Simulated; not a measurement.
# FCs2I5Br, PBE: a self-consistent calculation at fixed positions

Program: an electronic-structure code (development build), plane waves with its own PAW datasets. The cell is a crystal's, with a point defect. It was generated, and needn't be a real material.

## Input

Lengths are in Å, energies in eV and positions fractional. Keys for the starting density, mixing and convergence are left out.

```yaml
crystal:
  lattice:
    - [-4.51162, 4.582677, 4.666483]
    - [4.511323, -4.491929, 4.57793]
    - [4.480058, 4.460367, -4.57822]
  atoms:
    - { symbol: F, position: [0.998763, 0.027582, 0.006123] }
    - { symbol: Cs, position: [0.769583, 0.273662, 0.487929] }
    - { symbol: Cs, position: [0.256632, 0.741033, 0.496193] }
    - { symbol: I, position: [0.783118, 0.813407, 0.58492] }
    - { symbol: Br, position: [0.812426, 0.214551, 0.0124] }
    - { symbol: I, position: [0.238483, 0.220627, 0.43214] }
    - { symbol: I, position: [0.218028, 0.803652, 0.992016] }
    - { symbol: I, position: [0.637284, 0.629473, 0.007757] }
    - { symbol: I, position: [0.371494, 0.356298, 0.022846] }
kpoints:
  mp_grid: { grid: [3, 3, 3], shift: [0.5, 0.0, 0.5] }
magnetization:
  spin_polarized: false
scf:
  occupations: { method: fermi_dirac, width: 0.0117 }
  lower_state_search: "off"
hamiltonian:
  pseudopotentials: { kind: paw }
  xc: pbe
basis:
  ecutwfc: 420
```

## Result

- Free energy: -52500.1983 eV per cell, -5833.3554 eV per atom (its zero depends on the PAW datasets)
- Energy extrapolated to zero smearing: -52500.1965 eV per cell
- Valence electrons: 117
- k-points at the start of the run: 14
- Spin: not polarised

Electrons near each atom are the smooth valence density's integral over a sphere (radii in Å: F 0.96, Cs 1.40, I 1.40, Br 1.40). The spheres may overlap, only waves up to 11 Å⁻¹ are summed, and the values aren't ionic charges.

| Atom | Electrons |
|---|---|
| F 1 | 6.51 |
| Cs 2 | 6.68 |
| Cs 3 | 6.68 |
| I 4 | 14.99 |
| Br 5 | 5.91 |
| I 6 | 14.99 |
| I 7 | 15.00 |
| I 8 | 15.04 |
| I 9 | 15.05 |

Long-wave Fourier components of the smooth valence density, as its integral over the cell times exp(-iG·r), in electrons:

| h k l | d, Å | Re | Im |
|---|---|---|---|
| 1 0 0 | 6.528 | -3.37 | -9.06 |
| 0 1 0 | 6.445 | 0.54 | 5.55 |
| 1 0 -1 | 6.445 | 0.94 | -10.3 |
| 0 1 -1 | 6.401 | 3.14 | 4.35 |
| 1 -1 0 | 6.398 | 34.6 | -3.60 |
| 0 0 1 | 6.353 | 16.9 | -2.05 |
| 1 1 -1 | 4.622 | 35.7 | -5.53 |
| 1 -1 1 | 4.521 | 2.57 | -7.27 |
| 1 -1 -1 | 4.496 | 5.49 | -4.65 |
| 2 0 -1 | 3.771 | 19.9 | -5.09 |
| 1 1 0 | 3.762 | 5.82 | -0.63 |
| 2 -1 0 | 3.734 | -21.8 | 9.40 |
| 0 2 -1 | 3.722 | 20.3 | -1.64 |
| 1 0 1 | 3.716 | -19.7 | -4.43 |

This state isn't known to be the ground state.
